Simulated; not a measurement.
# Fe2V4O8, PBE: a self-consistent calculation at fixed positions

Program: an electronic-structure code (development build), plane waves with its own PAW datasets. The cell matches entry 9012329 of the Crystallography Open Database, at 1.010 times its volume per atom.

## Input

Lengths are in Å, energies in eV and positions fractional. Keys for the starting density, mixing and convergence are left out.

```yaml
crystal:
  lattice:
    - [0.0, 4.241131, 4.241131]
    - [4.241131, 0.0, 4.241131]
    - [4.241131, 4.241131, 0.0]
  atoms:
    - { symbol: Fe, position: [0.0, 0.0, 0.0] }
    - { symbol: Fe, position: [0.25, 0.25, 0.25] }
    - { symbol: V, position: [0.625, 0.625, 0.625] }
    - { symbol: V, position: [0.125, 0.625, 0.625] }
    - { symbol: V, position: [0.625, 0.625, 0.125] }
    - { symbol: V, position: [0.625, 0.125, 0.625] }
    - { symbol: O, position: [0.386, 0.386, 0.386] }
    - { symbol: O, position: [0.408, 0.864, 0.864] }
    - { symbol: O, position: [0.386, 0.386, 0.842] }
    - { symbol: O, position: [0.864, 0.408, 0.864] }
    - { symbol: O, position: [0.842, 0.386, 0.386] }
    - { symbol: O, position: [0.864, 0.864, 0.864] }
    - { symbol: O, position: [0.386, 0.842, 0.386] }
    - { symbol: O, position: [0.864, 0.864, 0.408] }
kpoints:
  mp_grid: { grid: [4, 4, 4], shift: [0.0, 0.0, 0.0] }
magnetization:
  spin_polarized: false
scf:
  occupations: { method: fermi_dirac }
  lower_state_search: "off"
hamiltonian:
  pseudopotentials: { kind: paw }
  xc: pbe
basis:
  ecutwfc: 420
```

## Result

- Free energy: -25153.1197 eV per cell, -1796.6514 eV per atom (its zero depends on the PAW datasets)
- Energy extrapolated to zero smearing: -25152.7594 eV per cell
- Valence electrons: 132
- k-points at the start of the run: 8
- Spin: not polarised

Electrons near each atom are the smooth valence density's integral over a sphere (radii in Å: Fe 1.40, V 1.40, O 0.95). The spheres may overlap, only waves up to 11 Å⁻¹ are summed, and the values aren't ionic charges.

| Atom | Electrons |
|---|---|
| Fe 1 | 15.76 |
| Fe 2 | 15.76 |
| V 3 | 12.76 |
| V 4 | 12.76 |
| V 5 | 12.76 |
| V 6 | 12.76 |
| O 7 | 5.71 |
| O 8 | 5.71 |
| O 9 | 5.71 |
| O 10 | 5.71 |
| O 11 | 5.71 |
| O 12 | 5.71 |
| O 13 | 5.71 |
| O 14 | 5.71 |

Long-wave Fourier components of the smooth valence density, as its integral over the cell times exp(-iG·r), in electrons:

| h k l | d, Å | Re | Im |
|---|---|---|---|
| 0 1 0 | 4.897 | -4.37 | 4.37 |
| 1 0 0 | 4.897 | -4.37 | 4.37 |
| 1 1 1 | 4.897 | -4.37 | -4.37 |
| 0 0 1 | 4.897 | -4.37 | 4.37 |
| 1 2 1 | 2.999 | 23.4 | 0.00 |
| 1 -1 0 | 2.999 | 23.4 | 0.00 |
| 2 1 1 | 2.999 | 23.4 | 0.00 |
| 0 1 -1 | 2.999 | 23.4 | 0.00 |
| 1 0 -1 | 2.999 | 23.4 | 0.00 |
| 1 1 2 | 2.999 | 23.4 | 0.00 |
| 0 2 1 | 2.558 | 19.9 | 19.9 |
| 1 2 0 | 2.558 | 19.9 | 19.9 |
| 1 2 2 | 2.558 | 19.9 | -19.9 |
| 1 -1 1 | 2.558 | 19.9 | -19.9 |

This state isn't known to be the ground state.
